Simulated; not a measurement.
# Hg2Au2S4Cs2, r2SCAN: a self-consistent calculation at fixed positions

Program: an electronic-structure code (development build), plane waves with its own PAW datasets. The cell is a known structure type with other elements put in, then strained and with its atoms displaced. It was generated, and needn't be a real material.

## Input

Lengths are in Å, energies in eV and positions fractional. Keys for the starting density, mixing and convergence are left out.

```yaml
crystal:
  lattice:
    - [6.635871, -0.042646, 0.000666]
    - [3.363459, -7.131102, -0.025427]
    - [-0.000611, -0.022129, -6.067348]
  atoms:
    - { symbol: Hg, position: [0.754168, 0.997346, 0.492465] }
    - { symbol: Hg, position: [0.256451, 0.993436, 0.493115] }
    - { symbol: Au, position: [0.499638, 0.006193, 0.004409] }
    - { symbol: Au, position: [0.005201, 0.999174, 0.987483] }
    - { symbol: S, position: [0.627937, 0.774932, 0.705359] }
    - { symbol: S, position: [0.888533, 0.218597, 0.717941] }
    - { symbol: S, position: [0.394782, 0.212274, 0.291187] }
    - { symbol: S, position: [0.103354, 0.782068, 0.284986] }
    - { symbol: Cs, position: [0.228951, 0.509706, 0.778958] }
    - { symbol: Cs, position: [0.759657, 0.500532, 0.225548] }
kpoints:
  mp_grid: { grid: [3, 3, 3], shift: [0.5, 0.5, 0.0] }
magnetization:
  spin_polarized: false
scf:
  occupations: { method: gaussian, width: 0.0146 }
  lower_state_search: "off"
hamiltonian:
  pseudopotentials: { kind: paw }
  xc: r2scan
basis:
  ecutwfc: 500
```

## Result

- Free energy: -68984.0386 eV per cell, -6898.4039 eV per atom (its zero depends on the PAW datasets)
- Energy extrapolated to zero smearing: -68984.0386 eV per cell
- Valence electrons: 120
- k-points at the start of the run: 14
- Spin: not polarised

Electrons near each atom are the smooth valence density's integral over a sphere (radii in Å: Hg 1.40, Au 1.40, S 1.32, Cs 1.40). The spheres may overlap, only waves up to 11 Å⁻¹ are summed, and the values aren't ionic charges.

| Atom | Electrons |
|---|---|
| Hg 1 | 18.60 |
| Hg 2 | 18.54 |
| Au 3 | 17.91 |
| Au 4 | 17.98 |
| S 5 | 5.31 |
| S 6 | 5.40 |
| S 7 | 5.42 |
| S 8 | 5.37 |
| Cs 9 | 6.68 |
| Cs 10 | 6.68 |

Long-wave Fourier components of the smooth valence density, as its integral over the cell times exp(-iG·r), in electrons:

| h k l | d, Å | Re | Im |
|---|---|---|---|
| 0 1 0 | 7.109 | 60.9 | 1.01 |
| 0 0 1 | 6.067 | -4.19 | -0.74 |
| 1 1 0 | 6.043 | -1.04 | 0.56 |
| 1 0 0 | 5.984 | 1.39 | 0.21 |
| 0 1 1 | 4.632 | -4.26 | -2.57 |
| 0 1 -1 | 4.598 | -3.94 | -0.58 |
| 1 1 1 | 4.288 | 0.23 | 1.74 |
| 1 1 -1 | 4.275 | -0.01 | -1.33 |
| 1 0 -1 | 4.267 | 0.97 | -3.02 |
| 1 0 1 | 4.253 | 0.24 | 1.38 |
| 1 2 0 | 3.880 | 0.55 | 0.69 |
| 1 -1 0 | 3.833 | -1.31 | -1.64 |
| 0 2 0 | 3.555 | 50.2 | -0.26 |
| 2 1 0 | 3.318 | 17.7 | -0.23 |

This state isn't known to be the ground state.
